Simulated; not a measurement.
# Cs2Cu4Br6, r2SCAN: a self-consistent calculation at fixed positions

Program: an electronic-structure code (development build), plane waves with its own PAW datasets. The cell is disordered. It was generated, and needn't be a real material.

## Input

Lengths are in Å, energies in eV and positions fractional. Keys for the starting density, mixing and convergence are left out.

```yaml
crystal:
  lattice:
    - [6.914665, 0.03643, 0.925]
    - [-0.237163, 7.410148, 1.864839]
    - [-0.001137, 0.736996, 7.687425]
  atoms:
    - { symbol: Cs, position: [0.974316, 0.651756, 0.310328] }
    - { symbol: Cs, position: [0.263583, 0.32304, 0.756796] }
    - { symbol: Cu, position: [0.338465, 0.015598, 0.200485] }
    - { symbol: Cu, position: [0.657249, 0.997705, 0.397348] }
    - { symbol: Cu, position: [0.269331, 0.917463, 0.600964] }
    - { symbol: Cu, position: [0.890219, 0.05528, 0.651343] }
    - { symbol: Br, position: [0.75963, 0.357402, 0.75374] }
    - { symbol: Br, position: [0.483826, 0.369961, 0.186605] }
    - { symbol: Br, position: [0.369983, 0.700629, 0.948401] }
    - { symbol: Br, position: [0.717724, 0.008111, 0.018858] }
    - { symbol: Br, position: [0.790329, 0.602721, 0.930112] }
    - { symbol: Br, position: [0.999862, 0.219274, 0.227402] }
kpoints:
  mp_grid: { grid: [3, 3, 3], shift: [0.5, 0.5, 0.0] }
magnetization:
  spin_polarized: false
scf:
  occupations: { method: fermi_dirac }
  lower_state_search: "off"
hamiltonian:
  pseudopotentials: { kind: paw }
  xc: r2scan
total_charge: -1
basis:
  ecutwfc: 500
```

## Result

- Free energy: -54649.3900 eV per cell, -4554.1158 eV per atom (its zero depends on the PAW datasets)
- Energy extrapolated to zero smearing: -54649.3125 eV per cell
- Valence electrons: 137
- k-points at the start of the run: 14
- Spin: not polarised

Electrons near each atom are the smooth valence density's integral over a sphere (radii in Å: Cs 1.40, Cu 1.40, Br 1.40). The spheres may overlap, only waves up to 11 Å⁻¹ are summed, and the values aren't ionic charges.

| Atom | Electrons |
|---|---|
| Cs 1 | 6.69 |
| Cs 2 | 6.70 |
| Cu 3 | 18.00 |
| Cu 4 | 18.01 |
| Cu 5 | 18.03 |
| Cu 6 | 17.99 |
| Br 7 | 6.13 |
| Br 8 | 6.07 |
| Br 9 | 6.06 |
| Br 10 | 6.10 |
| Br 11 | 6.08 |
| Br 12 | 6.04 |

Long-wave Fourier components of the smooth valence density, as its integral over the cell times exp(-iG·r), in electrons:

| h k l | d, Å | Re | Im |
|---|---|---|---|
| 0 0 1 | 7.206 | -15.4 | -3.90 |
| 0 1 0 | 7.196 | 53.7 | -5.18 |
| 1 0 0 | 6.909 | -4.77 | 0.27 |
| 0 1 1 | 6.255 | -30.4 | -9.28 |
| 1 0 1 | 5.372 | -11.4 | 14.4 |
| 1 -1 0 | 5.088 | -16.7 | 0.35 |
| 1 1 0 | 4.886 | 1.43 | -7.16 |
| 1 1 1 | 4.846 | -1.55 | 24.8 |
| 1 0 -1 | 4.675 | -3.85 | -20.7 |
| 1 -1 -1 | 4.453 | 18.8 | -19.8 |
| 0 1 -1 | 4.403 | -29.2 | 6.39 |
| 1 -1 1 | 3.912 | -1.34 | 4.25 |
| 0 1 2 | 3.771 | -8.98 | -5.42 |
| 0 2 1 | 3.767 | -29.0 | -18.5 |

This state isn't known to be the ground state.
